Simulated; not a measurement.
# SeRb2Cl6, a composed functional: a self-consistent calculation at fixed positions

Program: an electronic-structure code (development build), plane waves with its own PAW datasets. The cell is a known structure type with other elements put in, at an estimated volume. It was generated, and needn't be a real material.

## Input

Lengths are in Å, energies in eV and positions fractional. Keys for the starting density, mixing and convergence are left out.

```yaml
crystal:
  lattice:
    - [0.0, 5.125036, 5.125036]
    - [5.125036, 0.0, 5.125036]
    - [5.125036, 5.125036, 0.0]
  atoms:
    - { symbol: Se, position: [0.0, 0.0, 0.0] }
    - { symbol: Rb, position: [0.25, 0.25, 0.25] }
    - { symbol: Rb, position: [0.75, 0.75, 0.75] }
    - { symbol: Cl, position: [0.765, 0.235, 0.235] }
    - { symbol: Cl, position: [0.235, 0.765, 0.235] }
    - { symbol: Cl, position: [0.235, 0.765, 0.765] }
    - { symbol: Cl, position: [0.765, 0.235, 0.765] }
    - { symbol: Cl, position: [0.235, 0.235, 0.765] }
    - { symbol: Cl, position: [0.765, 0.765, 0.235] }
kpoints:
  mp_grid: { grid: [3, 3, 3], shift: [0.0, 0.0, 0.0] }
magnetization:
  spin_polarized: false
scf:
  occupations: { method: fermi_dirac }
  lower_state_search: "off"
hamiltonian:
  pseudopotentials: { kind: paw }
  xc: { exchange: r2scan, correlation: pbe }
basis:
  ecutwfc: 500
```

## Result

- Free energy: -18546.3279 eV per cell, -2060.7031 eV per atom (its zero depends on the PAW datasets)
- Energy extrapolated to zero smearing: -18546.3279 eV per cell
- Valence electrons: 76
- k-points at the start of the run: 4
- Spin: not polarised

Electrons near each atom are the smooth valence density's integral over a sphere (radii in Å: Se 1.40, Rb 1.40, Cl 1.28). The spheres may overlap, only waves up to 11 Å⁻¹ are summed, and the values aren't ionic charges.

| Atom | Electrons |
|---|---|
| Se 1 | 14.79 |
| Rb 2 | 7.46 |
| Rb 3 | 7.46 |
| Cl 4 | 6.21 |
| Cl 5 | 6.21 |
| Cl 6 | 6.21 |
| Cl 7 | 6.21 |
| Cl 8 | 6.21 |
| Cl 9 | 6.21 |

Long-wave Fourier components of the smooth valence density, as its integral over the cell times exp(-iG·r), in electrons:

| h k l | d, Å | Re | Im |
|---|---|---|---|
| 0 1 0 | 5.918 | 17.3 | 0.00 |
| 1 0 0 | 5.918 | 17.3 | 0.00 |
| 1 1 1 | 5.918 | 17.3 | 0.00 |
| 0 0 1 | 5.918 | 17.3 | 0.00 |
| 0 1 1 | 5.125 | 11.7 | 0.00 |
| 1 0 1 | 5.125 | 11.7 | 0.00 |
| 1 1 0 | 5.125 | 11.7 | 0.00 |
| 1 2 1 | 3.624 | 13.4 | 0.00 |
| 1 -1 0 | 3.624 | 13.4 | 0.00 |
| 2 1 1 | 3.624 | 13.4 | 0.00 |
| 0 1 -1 | 3.624 | 13.4 | 0.00 |
| 1 0 -1 | 3.624 | 13.4 | 0.00 |
| 1 1 2 | 3.624 | 13.4 | 0.00 |
| 0 2 1 | 3.091 | 10.1 | 0.00 |

This state isn't known to be the ground state.
